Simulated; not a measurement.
# SnZnAl2Sr3, BLYP: a self-consistent calculation at fixed positions

Program: an electronic-structure code (development build), plane waves with its own PAW datasets. The cell is a crystal's, with a point defect. It was generated, and needn't be a real material.

## Input

Lengths are in Å, energies in eV and positions fractional. Keys for the starting density, mixing and convergence are left out.

```yaml
crystal:
  lattice:
    - [-0.031269, -0.061168, 4.997325]
    - [4.542045, -0.029705, -0.028239]
    - [2.22081, 9.830437, -2.635236]
  atoms:
    - { symbol: Sn, position: [0.325685, 0.621378, 0.697658] }
    - { symbol: Zn, position: [0.590297, 0.344543, 0.26966] }
    - { symbol: Al, position: [0.447339, 0.118249, 0.854013] }
    - { symbol: Al, position: [0.550173, 0.955121, 0.117026] }
    - { symbol: Sr, position: [0.938458, 0.530034, 0.982907] }
    - { symbol: Sr, position: [0.20729, 0.828575, 0.371067] }
    - { symbol: Sr, position: [0.825995, 0.152513, 0.658466] }
kpoints:
  mp_grid: { grid: [4, 4, 2], shift: [0.5, 0.5, 0.0] }
magnetization:
  spin_polarized: false
scf:
  occupations: { method: cold, width: 0.1612 }
  lower_state_search: "off"
hamiltonian:
  pseudopotentials: { kind: paw }
  xc: blyp
basis:
  ecutwfc: 420
```

## Result

- Free energy: -21122.2832 eV per cell, -3017.4690 eV per atom (its zero depends on the PAW datasets)
- Energy extrapolated to zero smearing: -21122.2847 eV per cell
- Valence electrons: 62
- k-points at the start of the run: 16
- Spin: not polarised

Electrons near each atom are the smooth valence density's integral over a sphere (radii in Å: Sn 1.40, Zn 1.40, Al 1.40, Sr 1.40). The spheres may overlap, only waves up to 11 Å⁻¹ are summed, and the values aren't ionic charges.

| Atom | Electrons |
|---|---|
| Sn 1 | 12.48 |
| Zn 2 | 11.14 |
| Al 3 | 2.17 |
| Al 4 | 1.98 |
| Sr 5 | 8.01 |
| Sr 6 | 8.01 |
| Sr 7 | 8.07 |

Long-wave Fourier components of the smooth valence density, as its integral over the cell times exp(-iG·r), in electrons:

| h k l | d, Å | Re | Im |
|---|---|---|---|
| 0 0 1 | 9.812 | -4.28 | 3.38 |
| 0 0 2 | 4.906 | -15.6 | -2.33 |
| 1 0 -1 | 4.870 | -1.30 | 0.75 |
| 1 0 0 | 4.813 | -5.50 | -2.22 |
| 0 1 0 | 4.438 | -10.4 | 0.12 |
| 0 1 1 | 4.412 | -11.3 | -3.15 |
| 1 0 -2 | 4.019 | 11.9 | 1.44 |
| 1 0 1 | 3.924 | 9.15 | 11.1 |
| 0 1 -1 | 3.754 | 0.78 | -0.03 |
| 0 1 2 | 3.707 | 1.11 | 6.48 |
| 1 -1 -1 | 3.382 | 22.2 | -2.29 |
| 1 1 0 | 3.339 | 20.4 | 5.44 |
| 0 0 3 | 3.271 | 23.3 | 2.24 |
| 1 -1 -2 | 3.204 | -17.5 | -1.58 |

This state isn't known to be the ground state.
